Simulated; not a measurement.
# Ir2BaIn9, PBE: a self-consistent calculation at fixed positions

Program: an electronic-structure code (development build), plane waves with its own PAW datasets. The cell matches entry 4344068 of the Crystallography Open Database, at 1.035 times its volume per atom.

## Input

Lengths are in Å, energies in eV and positions fractional. Keys for the starting density, mixing and convergence are left out.

```yaml
crystal:
  lattice:
    - [4.478051, 7.756211, 0.0]
    - [-4.478051, 7.756211, 0.0]
    - [0.0, 0.0, 4.318446]
  atoms:
    - { symbol: Ir, position: [0.6667, 0.6666, 0.0] }
    - { symbol: Ir, position: [0.3334, 0.3333, 0.0] }
    - { symbol: Ba, position: [0.0, 0.0, 0.0] }
    - { symbol: In, position: [0.41409, 0.79296, 0.5] }
    - { symbol: In, position: [0.20704, 0.20705, 0.5] }
    - { symbol: In, position: [0.79295, 0.41409, 0.5] }
    - { symbol: In, position: [0.58591, 0.20704, 0.5] }
    - { symbol: In, position: [0.79296, 0.79295, 0.5] }
    - { symbol: In, position: [0.20705, 0.58591, 0.5] }
    - { symbol: In, position: [0.0, 0.5, 0.0] }
    - { symbol: In, position: [0.5, 0.5, 0.0] }
    - { symbol: In, position: [0.5, 0.0, 0.0] }
kpoints:
  mp_grid: { grid: [3, 3, 4], shift: [0.0, 0.0, 0.0] }
magnetization:
  spin_polarized: false
scf:
  occupations: { method: fermi_dirac }
  lower_state_search: "off"
hamiltonian:
  pseudopotentials: { kind: paw }
  xc: pbe
basis:
  ecutwfc: 420
```

## Result

- Free energy: -80203.9209 eV per cell, -6683.6601 eV per atom (its zero depends on the PAW datasets)
- Energy extrapolated to zero smearing: -80203.8756 eV per cell
- Valence electrons: 161
- k-points at the start of the run: 12
- Spin: not polarised

Electrons near each atom are the smooth valence density's integral over a sphere (radii in Å: Ir 1.40, Ba 1.40, In 1.40). The spheres may overlap, only waves up to 11 Å⁻¹ are summed, and the values aren't ionic charges.

| Atom | Electrons |
|---|---|
| Ir 1 | 16.05 |
| Ir 2 | 16.05 |
| Ba 3 | 7.33 |
| In 4 | 11.45 |
| In 5 | 11.45 |
| In 6 | 11.45 |
| In 7 | 11.45 |
| In 8 | 11.45 |
| In 9 | 11.45 |
| In 10 | 11.63 |
| In 11 | 11.63 |
| In 12 | 11.63 |

Long-wave Fourier components of the smooth valence density, as its integral over the cell times exp(-iG·r), in electrons:

| h k l | d, Å | Re | Im |
|---|---|---|---|
| 0 1 0 | 7.756 | -26.9 | 0.00 |
| 1 0 0 | 7.756 | -26.9 | 0.00 |
| 1 1 0 | 7.756 | -26.9 | 0.00 |
| 1 -1 0 | 4.478 | 13.6 | -0.02 |
| 1 2 0 | 4.478 | 13.6 | 0.01 |
| 2 1 0 | 4.478 | 13.6 | -0.01 |
| 0 0 1 | 4.318 | 2.32 | 0.00 |
| 0 2 0 | 3.878 | -2.81 | -0.01 |
| 2 0 0 | 3.878 | -2.81 | 0.01 |
| 2 2 0 | 3.878 | -2.82 | 0.00 |
| 0 1 1 | 3.773 | -10.6 | 0.00 |
| 0 1 -1 | 3.773 | -10.6 | 0.00 |
| 1 0 1 | 3.773 | -10.6 | 0.00 |
| 1 0 -1 | 3.773 | -10.6 | 0.00 |

This state isn't known to be the ground state.
